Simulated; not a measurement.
# Co2Pb2S2, r2SCAN: a self-consistent calculation at fixed positions

Program: an electronic-structure code (development build), plane waves with its own PAW datasets. The cell is a known structure type with other elements put in, at an estimated volume. It was generated, and needn't be a real material.

## Input

Lengths are in Å, energies in eV and positions fractional. Keys for the starting density, mixing and convergence are left out.

```yaml
crystal:
  lattice:
    - [2.11843614, 3.45348507, 0.0]
    - [2.11843614, -3.45348507, 0.0]
    - [0.0, 0.0, -8.31612931]
  atoms:
    - { symbol: Co, position: [0.4328, 0.5672, 0.7514], spin: 3.0 }
    - { symbol: Co, position: [0.5672, 0.4328, 0.2514], spin: 3.0 }
    - { symbol: Pb, position: [0.995, 0.005, 0.5] }
    - { symbol: Pb, position: [0.005, 0.995, 0.0] }
    - { symbol: S, position: [0.7859, 0.2141, 0.7516] }
    - { symbol: S, position: [0.2141, 0.7859, 0.2516] }
kpoints:
  mp_grid: { grid: [5, 5, 2], shift: [0.0, 0.0, 0.5] }
magnetization:
  spin_polarized: true
scf:
  occupations: { method: fermi_dirac }
hamiltonian:
  pseudopotentials: { kind: paw }
  xc: r2scan
basis:
  ecutwfc: 500
```

## Result

- Free energy: -35914.3410 eV per cell, -5985.7235 eV per atom (its zero depends on the PAW datasets)
- Energy extrapolated to zero smearing: -35914.2882 eV per cell
- Valence electrons: 74
- k-points at the start of the run: 25 (the crystal's symmetry wasn't imposed)
- Spin: collinear
- Total spin moment of the cell: about 3.2 μB

Electrons near each atom are the smooth valence density's integral over a sphere (radii in Å: Co 1.39, Pb 1.40, S 1.32). The spheres may overlap, only waves up to 11 Å⁻¹ are summed, and the values aren't ionic charges. The spin moments are the program's own, from other spheres that don't overlap.

| Atom | Electrons | Spin moment, μB |
|---|---|---|
| Co 1 | 16.44 | 1.70 |
| Co 2 | 16.44 | 1.70 |
| Pb 3 | 12.07 | -0.03 |
| Pb 4 | 12.07 | -0.03 |
| S 5 | 5.55 | 0.00 |
| S 6 | 5.55 | 0.00 |

Long-wave Fourier components of the smooth valence density, as its integral over the cell times exp(-iG·r), in electrons:

| h k l | d, Å | Re | Im |
|---|---|---|---|
| 0 0 2 | 4.158 | -16.9 | 0.67 |
| 0 1 0 | 3.611 | -5.79 | 0.00 |
| 1 0 0 | 3.611 | -5.79 | 0.00 |
| 1 -1 0 | 3.454 | 29.1 | 0.00 |
| 0 1 1 | 3.313 | -4.74 | 0.56 |
| 0 1 -1 | 3.313 | 4.72 | 0.56 |
| 1 0 1 | 3.313 | 4.74 | -0.56 |
| 1 0 -1 | 3.313 | -4.72 | -0.56 |
| 1 -1 1 | 3.189 | -21.9 | -0.80 |
| 1 -1 -1 | 3.189 | 21.9 | -0.80 |
| 0 1 2 | 2.727 | 34.2 | -0.35 |
| 0 1 -2 | 2.727 | 34.2 | 0.35 |
| 1 0 2 | 2.727 | 34.2 | -0.35 |
| 1 0 -2 | 2.727 | 34.2 | 0.35 |

This state isn't known to be the ground state.
